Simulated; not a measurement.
# FeN, PBE +U: a self-consistent calculation at fixed positions

Program: an electronic-structure code (development build), plane waves with its own PAW datasets. The cell is a known structure type with other elements put in, at an estimated volume. It was generated, and needn't be a real material.

## Input

Lengths are in Å, energies in eV and positions fractional. Keys for the starting density, mixing and convergence are left out.

```yaml
crystal:
  lattice:
    - [0.0, 2.08371316, 2.08371316]
    - [2.08371316, 0.0, 2.08371316]
    - [2.08371316, 2.08371316, 0.0]
  atoms:
    - { symbol: Fe, position: [0.0, 0.0, 0.0], spin: 5.0 }
    - { symbol: "N", position: [0.5, 0.5, 0.5] }
kpoints:
  mp_grid: { grid: [7, 7, 7], shift: [0.0, 0.0, 0.0] }
magnetization:
  spin_polarized: true
scf:
  occupations: { method: fermi_dirac, width: 0.0716 }
hamiltonian:
  pseudopotentials: { kind: paw }
  xc: pbe
  hubbard:
    projectors: all-electron-ortho-atomic
    sites: [{ species: Fe, l: d, u_eff: 4.02 }]
basis:
  ecutwfc: 420
```

## Result

- Free energy: -4861.6084 eV per cell, -2430.8042 eV per atom (its zero depends on the PAW datasets)
- Energy extrapolated to zero smearing: -4861.6032 eV per cell
- Valence electrons: 21
- k-points at the start of the run: 172 (the crystal's symmetry wasn't imposed)
- Spin: collinear
- Total spin moment of the cell: about 3.0 μB

Electrons near each atom are the smooth valence density's integral over a sphere (radii in Å: Fe 1.40, N 1.02). The spheres may overlap, only waves up to 11 Å⁻¹ are summed, and the values aren't ionic charges. The spin moments are the program's own, from other spheres that don't overlap.

| Atom | Electrons | Spin moment, μB |
|---|---|---|
| Fe 1 | 16.03 | 2.97 |
| N 2 | 4.93 | -0.20 |

Eigenvalues of the Hubbard occupation matrices (spin up; spin down):

- Fe 1 3d: 0.87 0.87 0.99 0.99 0.99; 0.08 0.08 0.22 0.22 0.96

Long-wave Fourier components of the smooth valence density, as its integral over the cell times exp(-iG·r), in electrons:

| h k l | d, Å | Re | Im |
|---|---|---|---|
| 0 0 1 | 2.406 | 7.12 | 0.00 |
| 0 1 0 | 2.406 | 7.12 | 0.00 |
| 1 0 0 | 2.406 | 7.12 | 0.00 |
| 1 1 1 | 2.406 | 6.99 | 0.00 |
| 0 1 1 | 2.084 | 10.9 | 0.00 |
| 1 0 1 | 2.084 | 10.9 | 0.00 |
| 1 1 0 | 2.084 | 10.9 | 0.00 |
| 0 1 -1 | 1.473 | 6.91 | 0.00 |
| 1 0 -1 | 1.473 | 6.91 | 0.00 |
| 1 1 2 | 1.473 | 6.65 | 0.00 |
| 1 2 1 | 1.473 | 6.65 | 0.00 |
| 1 -1 0 | 1.473 | 6.91 | 0.00 |
| 2 1 1 | 1.473 | 6.65 | 0.00 |
| 0 1 2 | 1.256 | 3.83 | 0.00 |

This state isn't known to be the ground state.
